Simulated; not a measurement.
# Cs2NaCrF6, r2SCAN: a self-consistent calculation at fixed positions

Program: an electronic-structure code (development build), plane waves with its own PAW datasets. The cell is disordered. It was generated, and needn't be a real material.

## Input

Lengths are in Å, energies in eV and positions fractional. Keys for the starting density, mixing and convergence are left out.

```yaml
crystal:
  lattice:
    - [6.218248, 0.125624, 0.258752]
    - [0.193498, 5.28638, 0.267506]
    - [-0.498427, -0.319439, 4.815558]
  atoms:
    - { symbol: Cs, position: [0.714196, 0.762008, 0.266124] }
    - { symbol: Cs, position: [0.286001, 0.293571, 0.240474] }
    - { symbol: Na, position: [0.634039, 0.180482, 0.764257] }
    - { symbol: Cr, position: [0.251349, 0.871005, 0.75235] }
    - { symbol: F, position: [0.289538, 0.792368, 0.301302] }
    - { symbol: F, position: [0.912887, 0.132483, 0.053989] }
    - { symbol: F, position: [0.007443, 0.092299, 0.567309] }
    - { symbol: F, position: [0.748534, 0.563865, 0.76458] }
    - { symbol: F, position: [0.060186, 0.55816, 0.609256] }
    - { symbol: F, position: [0.10651, 0.737196, 0.079851] }
kpoints:
  mp_grid: { grid: [3, 4, 4], shift: [0.0, 0.0, 0.0] }
magnetization:
  spin_polarized: false
scf:
  occupations: { method: tetrahedron }
  lower_state_search: "off"
hamiltonian:
  pseudopotentials: { kind: paw }
  xc: r2scan
basis:
  ecutwfc: 500
```

## Result

- Free energy: -21096.8655 eV per cell, -2109.6865 eV per atom (its zero depends on the PAW datasets)
- Valence electrons: 83
- k-points at the start of the run: 26
- Spin: not polarised

Electrons near each atom are the smooth valence density's integral over a sphere (radii in Å: Cs 1.40, Na 1.40, Cr 1.40, F 0.96). The spheres may overlap, only waves up to 11 Å⁻¹ are summed, and the values aren't ionic charges.

| Atom | Electrons |
|---|---|
| Cs 1 | 6.77 |
| Cs 2 | 6.75 |
| Na 3 | 8.39 |
| Cr 4 | 12.91 |
| F 5 | 6.77 |
| F 6 | 6.73 |
| F 7 | 6.67 |
| F 8 | 6.69 |
| F 9 | 6.66 |
| F 10 | 6.74 |

Long-wave Fourier components of the smooth valence density, as its integral over the cell times exp(-iG·r), in electrons:

| h k l | d, Å | Re | Im |
|---|---|---|---|
| 1 0 0 | 6.202 | 13.9 | -9.08 |
| 0 1 0 | 5.287 | 9.14 | 10.9 |
| 0 0 1 | 4.842 | 0.02 | 9.80 |
| 1 1 0 | 4.143 | 14.5 | -4.24 |
| 1 0 -1 | 3.936 | 5.06 | 3.25 |
| 1 -1 0 | 3.914 | -13.2 | -8.53 |
| 1 0 1 | 3.707 | -6.38 | 4.60 |
| 0 1 -1 | 3.599 | -1.02 | -1.74 |
| 0 1 1 | 3.543 | 5.93 | 0.48 |
| 1 1 -1 | 3.235 | 0.85 | -1.43 |
| 2 0 0 | 3.101 | -12.8 | -8.71 |
| 1 -1 -1 | 3.085 | -14.4 | 10.4 |
| 1 1 1 | 3.068 | 10.2 | 8.10 |
| 1 -1 1 | 3.004 | 11.9 | -13.5 |

This state isn't known to be the ground state.
